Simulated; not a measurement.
# YIr2Si2, r2SCAN +U with spin-orbit coupling: a self-consistent calculation at fixed positions

Program: an electronic-structure code (development build), plane waves with its own PAW datasets. The cell matches entry 1538248 of the Crystallography Open Database, at 1.020 times its volume per atom.

## Input

Lengths are in Å, energies in eV and positions fractional. Keys for the starting density, mixing and convergence are left out.

```yaml
crystal:
  lattice:
    - [0.0, 4.076974, 0.0]
    - [4.076974, 0.0, 0.0]
    - [2.038487, 2.038487, -4.985485]
  atoms:
    - { symbol: "Y", position: [0.0, 0.0, 0.0] }
    - { symbol: Ir, position: [0.75, 0.25, 0.5] }
    - { symbol: Ir, position: [0.25, 0.75, 0.5] }
    - { symbol: Si, position: [0.375, 0.375, 0.25] }
    - { symbol: Si, position: [0.625, 0.625, 0.75] }
kpoints:
  mp_grid: { grid: [5, 5, 4], shift: [0.5, 0.5, 0.0] }
magnetization:
  noncollinear: true
  spin_orbit: true
scf:
  occupations: { method: fermi_dirac }
hamiltonian:
  pseudopotentials: { kind: paw_fr }
  xc: r2scan
  hubbard:
    projectors: all-electron-ortho-atomic
    sites: [{ species: Ir, l: d, u: 1.84, j: 0.86 }]
basis:
  ecutwfc: 500
```

## Result

- Free energy: -28984.9914 eV per cell, -5796.9983 eV per atom (its zero depends on the PAW datasets)
- Energy extrapolated to zero smearing: -28984.9665 eV per cell
- Valence electrons: 53
- k-points at the start of the run: 33
- Spin: spinor wavefunctions, with every site's spin moment under 0.01 μB

Electrons near each atom are the smooth valence density's integral over a sphere (radii in Å: Y 1.40, Ir 1.40, Si 1.40). The spheres may overlap, only waves up to 11 Å⁻¹ are summed, and the values aren't ionic charges.

| Atom | Electrons |
|---|---|
| Y 1 | 8.82 |
| Ir 2 | 16.35 |
| Ir 3 | 16.35 |
| Si 4 | 4.06 |
| Si 5 | 4.06 |

Eigenvalues of the Hubbard occupation matrices (spin and orbital together):

- Ir 2 5d: 0.69 0.69 0.79 0.79 0.83 0.83 0.87 0.87 0.89 0.89
- Ir 3 5d: 0.69 0.69 0.79 0.79 0.83 0.83 0.87 0.87 0.89 0.89

Long-wave Fourier components of the smooth valence density, as its integral over the cell times exp(-iG·r), in electrons:

| h k l | d, Å | Re | Im |
|---|---|---|---|
| 0 0 1 | 4.986 | -19.7 | 0.00 |
| 0 1 0 | 3.774 | 4.03 | 0.00 |
| 0 1 1 | 3.774 | 4.03 | 0.00 |
| 1 0 0 | 3.774 | 4.03 | 0.00 |
| 1 0 1 | 3.774 | 4.03 | 0.00 |
| 1 1 1 | 2.883 | -12.4 | 0.00 |
| 1 -1 0 | 2.883 | -12.4 | 0.00 |
| 0 1 2 | 2.576 | 5.16 | 0.00 |
| 0 1 -1 | 2.576 | 5.16 | 0.00 |
| 1 0 2 | 2.576 | 5.16 | 0.00 |
| 1 0 -1 | 2.576 | 5.16 | 0.00 |
| 1 1 0 | 2.496 | 20.2 | 0.00 |
| 1 1 2 | 2.496 | 20.2 | 0.00 |
| 1 -1 1 | 2.496 | 20.2 | 0.00 |

This state isn't known to be the ground state.
